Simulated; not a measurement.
# Ir4Ta5Si4, r2SCAN: a self-consistent calculation at fixed positions

Program: an electronic-structure code (development build), plane waves with its own PAW datasets. The system is an isolated atom, molecule or cluster in a periodic box.

## Input

Lengths are in Å, energies in eV and positions fractional. Keys for the starting density, mixing and convergence are left out.

```yaml
crystal:
  lattice:
    - [15.385305, 0.0, 0.0]
    - [0.0, 15.385305, 0.0]
    - [0.0, 0.0, 15.385305]
  atoms:
    - { symbol: Ir, position: [0.5, 0.5, 0.5], spin: 1 }
    - { symbol: Ta, position: [0.433331417, 0.616896675, 0.381777827] }
    - { symbol: Si, position: [0.548018871, 0.5, 0.359657161] }
    - { symbol: Si, position: [0.534388114, 0.616896675, 0.584004688] }
    - { symbol: Ta, position: [0.433331417, 0.383103325, 0.381777827] }
    - { symbol: Si, position: [0.534388114, 0.383103325, 0.584004688] }
    - { symbol: Ta, position: [0.63030767, 0.383103325, 0.451684516] }
    - { symbol: Ta, position: [0.649075568, 0.5, 0.606125355] }
    - { symbol: Ir, position: [0.385430732, 0.383103325, 0.557809871], spin: 1 }
    - { symbol: Ta, position: [0.63030767, 0.616896675, 0.451684516] }
    - { symbol: Si, position: [0.351042618, 0.5, 0.473805183] }
    - { symbol: Ir, position: [0.385430732, 0.616896675, 0.557809871], spin: 1 }
    - { symbol: Ir, position: [0.5, 0.73379335, 0.5], spin: 1 }
kpoints:
  mp_grid: { grid: [1, 1, 1], shift: [0.0, 0.0, 0.0] }
magnetization:
  spin_polarized: true
scf:
  occupations: { method: fermi_dirac }
hamiltonian:
  pseudopotentials: { kind: paw }
  xc: r2scan
basis:
  ecutwfc: 500
```

## Result

- Free energy: -100046.7517 eV per cell, -7695.9040 eV per atom (its zero depends on the PAW datasets)
- Energy extrapolated to zero smearing: -100046.6235 eV per cell
- Valence electrons: 149
- k-points at the start of the run: 1
- Spin: collinear
- Total spin moment of the cell: about 4.8 μB

Electrons near each atom are the smooth valence density's integral over a sphere (radii in Å: Ir 1.40, Ta 1.40, Si 1.40). The spheres may overlap, only waves up to 11 Å⁻¹ are summed, and the values aren't ionic charges. The spin moments are the program's own, from other spheres that don't overlap.

| Atom | Electrons | Spin moment, μB |
|---|---|---|
| Ir 1 | 16.81 | 0.05 |
| Ta 2 | 11.01 | 0.54 |
| Si 3 | 3.84 | -0.01 |
| Si 4 | 4.18 | 0.00 |
| Ta 5 | 10.97 | 0.55 |
| Si 6 | 3.83 | 0.00 |
| Ta 7 | 11.02 | 0.09 |
| Ta 8 | 11.08 | 0.00 |
| Ir 9 | 16.03 | 0.11 |
| Ta 10 | 11.02 | 0.38 |
| Si 11 | 4.11 | 0.01 |
| Ir 12 | 16.10 | 0.28 |
| Ir 13 | 15.93 | 0.38 |

Long-wave Fourier components of the smooth valence density, as its integral over the cell times exp(-iG·r), in electrons:

| h k l | d, Å | Re | Im |
|---|---|---|---|
| 0 0 1 | 15.385 | -130 | -4.65 |
| 0 1 0 | 15.385 | -106 | 16.6 |
| 1 0 0 | 15.385 | -119 | -4.12 |
| 0 1 1 | 10.879 | 91.5 | -13.9 |
| 0 1 -1 | 10.879 | 91.4 | -18.6 |
| 1 0 1 | 10.879 | 104 | 9.78 |
| 1 0 -1 | 10.879 | 104 | -2.67 |
| 1 1 0 | 10.879 | 83.3 | -15.1 |
| 1 -1 0 | 10.879 | 83.4 | 17.2 |
| 1 1 1 | 8.883 | -70.1 | 10.5 |
| 1 1 -1 | 8.883 | -72.9 | 18.7 |
| 1 -1 1 | 8.883 | -70.1 | -21.2 |
| 1 -1 -1 | 8.883 | -73.1 | -12.9 |
| 0 0 2 | 7.693 | 84.1 | 2.56 |

This state isn't known to be the ground state.
